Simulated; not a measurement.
# O2S2La2Cu2, r2SCAN: a self-consistent calculation at fixed positions

Program: an electronic-structure code (development build), plane waves with its own PAW datasets. The cell is strained, with displaced atoms. It was generated, and needn't be a real material.

## Input

Lengths are in Å, energies in eV and positions fractional. Keys for the starting density, mixing and convergence are left out.

```yaml
crystal:
  lattice:
    - [3.977759, 0.027611, 0.02843]
    - [0.027611, 3.948161, -0.009688]
    - [0.060594, -0.020648, 8.516081]
  atoms:
    - { symbol: O, position: [0.271327, 0.786916, 0.990888] }
    - { symbol: O, position: [0.736481, 0.219762, 0.00554] }
    - { symbol: S, position: [0.225701, 0.225347, 0.668606] }
    - { symbol: S, position: [0.739036, 0.771606, 0.346967] }
    - { symbol: La, position: [0.268772, 0.290961, 0.157784] }
    - { symbol: La, position: [0.786008, 0.753056, 0.858806] }
    - { symbol: Cu, position: [0.205962, 0.806257, 0.49449] }
    - { symbol: Cu, position: [0.772734, 0.227829, 0.499883] }
kpoints:
  mp_grid: { grid: [5, 5, 2], shift: [0.5, 0.5, 0.0] }
magnetization:
  spin_polarized: true
scf:
  occupations: { method: fermi_dirac }
hamiltonian:
  pseudopotentials: { kind: paw }
  xc: r2scan
basis:
  ecutwfc: 500
```

## Result

- Free energy: -28752.7802 eV per cell, -3594.0975 eV per atom (its zero depends on the PAW datasets)
- Energy extrapolated to zero smearing: -28752.7802 eV per cell
- Valence electrons: 84
- k-points at the start of the run: 26
- Spin: collinear, with every site's spin moment under 0.01 μB

Electrons near each atom are the smooth valence density's integral over a sphere (radii in Å: O 0.95, S 1.32, La 1.40, Cu 1.40). The spheres may overlap, only waves up to 11 Å⁻¹ are summed, and the values aren't ionic charges.

| Atom | Electrons |
|---|---|
| O 1 | 5.77 |
| O 2 | 5.77 |
| S 3 | 5.49 |
| S 4 | 5.55 |
| La 5 | 8.24 |
| La 6 | 8.37 |
| Cu 7 | 18.81 |
| Cu 8 | 18.76 |

Long-wave Fourier components of the smooth valence density, as the integral over the cell of the density times exp(-iG·r), in electrons:

| h k l | d, Å | Re | Im |
|---|---|---|---|
| 0 0 1 | 8.515 | -19.4 | -0.77 |
| 0 0 2 | 4.258 | 36.2 | 2.17 |
| 1 0 0 | 3.977 | 6.57 | 0.41 |
| 0 1 0 | 3.948 | 9.77 | -0.68 |
| 1 0 1 | 3.623 | -9.94 | 1.65 |
| 0 1 -1 | 3.588 | -4.21 | -0.06 |
| 1 0 -1 | 3.584 | -4.82 | -2.23 |
| 0 1 1 | 3.575 | -9.15 | 2.18 |
| 1 0 2 | 2.927 | -5.07 | 2.68 |
| 0 1 -2 | 2.902 | 22.2 | -1.07 |
| 0 1 2 | 2.888 | -4.24 | 1.60 |
| 1 0 -2 | 2.886 | 14.5 | 0.65 |
| 0 0 3 | 2.838 | -21.8 | -0.86 |
| 1 1 0 | 2.822 | 25.2 | 0.10 |

This state isn't known to be the ground state.
